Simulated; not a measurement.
# O4Ba2Co2, PBE: a self-consistent calculation at fixed positions

Program: an electronic-structure code (development build), plane waves with its own PAW datasets. The cell is a known structure type with other elements put in, then strained and with its atoms displaced. It was generated, and needn't be a real material.

## Input

Lengths are in Å, energies in eV and positions fractional. Keys for the starting density, mixing and convergence are left out.

```yaml
crystal:
  lattice:
    - [3.847073, 0.10717, -0.071288]
    - [0.10717, 3.686866, 0.005497]
    - [-0.147926, 0.011407, 7.866766]
  atoms:
    - { symbol: O, position: [0.71689, 0.253309, 0.984463] }
    - { symbol: O, position: [0.211903, 0.738103, 0.004651] }
    - { symbol: Ba, position: [0.24509, 0.297926, 0.676208] }
    - { symbol: Ba, position: [0.784166, 0.733179, 0.325597] }
    - { symbol: Co, position: [0.258586, 0.246954, 0.087246] }
    - { symbol: Co, position: [0.764892, 0.730467, 0.916421] }
    - { symbol: O, position: [0.222919, 0.246232, 0.309375] }
    - { symbol: O, position: [0.762266, 0.738198, 0.684009] }
kpoints:
  mp_grid: { grid: [5, 5, 3], shift: [0.5, 0.0, 0.0] }
magnetization:
  spin_polarized: false
scf:
  occupations: { method: fermi_dirac }
  lower_state_search: "off"
hamiltonian:
  pseudopotentials: { kind: paw }
  xc: pbe
basis:
  ecutwfc: 420
```

## Result

- Free energy: -24421.9478 eV per cell, -3052.7435 eV per atom (its zero depends on the PAW datasets)
- Energy extrapolated to zero smearing: -24421.8191 eV per cell
- Valence electrons: 78
- k-points at the start of the run: 38
- Spin: not polarised

Electrons near each atom are the smooth valence density's integral over a sphere (radii in Å: O 0.95, Ba 1.40, Co 1.39). The spheres may overlap, only waves up to 11 Å⁻¹ are summed, and the values aren't ionic charges.

| Atom | Electrons |
|---|---|
| O 1 | 5.66 |
| O 2 | 5.68 |
| Ba 3 | 7.52 |
| Ba 4 | 7.53 |
| Co 5 | 17.58 |
| Co 6 | 17.72 |
| O 7 | 5.74 |
| O 8 | 5.71 |

Long-wave Fourier components of the smooth valence density, as its integral over the cell times exp(-iG·r), in electrons:

| h k l | d, Å | Re | Im |
|---|---|---|---|
| 0 0 1 | 7.863 | 27.3 | 0.03 |
| 0 0 2 | 3.931 | 9.93 | 0.12 |
| 1 0 0 | 3.840 | 3.18 | -0.04 |
| 0 1 0 | 3.682 | -4.07 | 0.04 |
| 1 0 -1 | 3.503 | 15.2 | 0.18 |
| 1 0 1 | 3.401 | -15.9 | -0.30 |
| 0 1 1 | 3.341 | -15.3 | -2.33 |
| 0 1 -1 | 3.329 | 13.8 | 1.87 |
| 1 0 -2 | 2.800 | 20.1 | -1.35 |
| 1 1 0 | 2.737 | -30.0 | 2.42 |
| 1 0 2 | 2.697 | -20.9 | 2.72 |
| 0 1 2 | 2.694 | -18.3 | -0.01 |
| 0 1 -2 | 2.682 | 17.8 | 1.50 |
| 0 0 3 | 2.621 | 19.7 | 1.23 |

This state isn't known to be the ground state.
